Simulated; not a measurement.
# CdMgC2O6, PBE +U: a self-consistent calculation at fixed positions

Program: an electronic-structure code (development build), plane waves with its own PAW datasets. The cell is strained, with displaced atoms. It was generated, and needn't be a real material.

## Input

Lengths are in Å, energies in eV and positions fractional. Keys for the starting density, mixing and convergence are left out.

```yaml
crystal:
  lattice:
    - [2.418535, 4.162599, 0.018107]
    - [-2.364543, 4.131427, -0.005971]
    - [0.008282, -2.757028, 5.294074]
  atoms:
    - { symbol: Cd, position: [0.019393, 0.995416, 0.007938] }
    - { symbol: Mg, position: [0.487701, 0.494108, 0.495634] }
    - { symbol: C, position: [0.227871, 0.223541, 0.733892] }
    - { symbol: C, position: [0.753386, 0.77156, 0.275669] }
    - { symbol: O, position: [0.748743, 0.785961, 0.842162] }
    - { symbol: O, position: [0.305731, 0.77847, 0.841446] }
    - { symbol: O, position: [0.776228, 0.296693, 0.850267] }
    - { symbol: O, position: [0.241852, 0.210625, 0.166496] }
    - { symbol: O, position: [0.696545, 0.217764, 0.166391] }
    - { symbol: O, position: [0.241114, 0.699769, 0.160105] }
kpoints:
  mp_grid: { grid: [5, 5, 4], shift: [0.0, 0.0, 0.5] }
magnetization:
  spin_polarized: false
scf:
  occupations: { method: fermi_dirac }
  lower_state_search: "off"
hamiltonian:
  pseudopotentials: { kind: paw }
  xc: pbe
  hubbard:
    projectors: all-electron-ortho-atomic
    sites: [{ species: Cd, l: d, u_eff: 7.79 }]
basis:
  ecutwfc: 420
```

## Result

- Free energy: -14042.3458 eV per cell, -1404.2346 eV per atom (its zero depends on the PAW datasets)
- Energy extrapolated to zero smearing: -14042.2653 eV per cell
- Valence electrons: 74
- k-points at the start of the run: 50
- Spin: not polarised

Electrons near each atom are the smooth valence density's integral over a sphere (radii in Å: Cd 1.40, Mg 1.40, C 1.06, O 0.95). The spheres may overlap, only waves up to 11 Å⁻¹ are summed, and the values aren't ionic charges.

| Atom | Electrons |
|---|---|
| Cd 1 | 23.58 |
| Mg 2 | 8.99 |
| C 3 | 2.81 |
| C 4 | 2.81 |
| O 5 | 5.60 |
| O 6 | 5.75 |
| O 7 | 5.70 |
| O 8 | 5.85 |
| O 9 | 5.61 |
| O 10 | 5.79 |

Eigenvalues of the Hubbard occupation matrices (for one spin):

- Cd 1 4d: 0.80 0.82 0.99 0.99 0.99

Long-wave Fourier components of the smooth valence density, as its integral over the cell times exp(-iG·r), in electrons:

| h k l | d, Å | Re | Im |
|---|---|---|---|
| 0 0 1 | 5.298 | 25.3 | -1.57 |
| 1 0 0 | 4.040 | 5.91 | -2.51 |
| 1 1 -1 | 4.010 | 6.18 | -1.61 |
| 0 1 0 | 3.981 | 9.60 | 0.17 |
| 1 1 0 | 3.681 | 25.4 | -1.59 |
| 1 0 -1 | 3.675 | 24.9 | -1.03 |
| 0 1 -1 | 3.668 | 26.4 | 1.28 |
| 1 0 1 | 2.890 | 14.9 | -1.02 |
| 1 1 -2 | 2.865 | 15.7 | 0.96 |
| 0 1 1 | 2.850 | 16.1 | 0.20 |
| 0 0 2 | 2.649 | 4.98 | -0.08 |
| 1 1 1 | 2.526 | 13.9 | -3.20 |
| 0 1 -2 | 2.526 | 11.3 | 1.94 |
| 1 0 -2 | 2.515 | 14.0 | 0.14 |

This state isn't known to be the ground state.
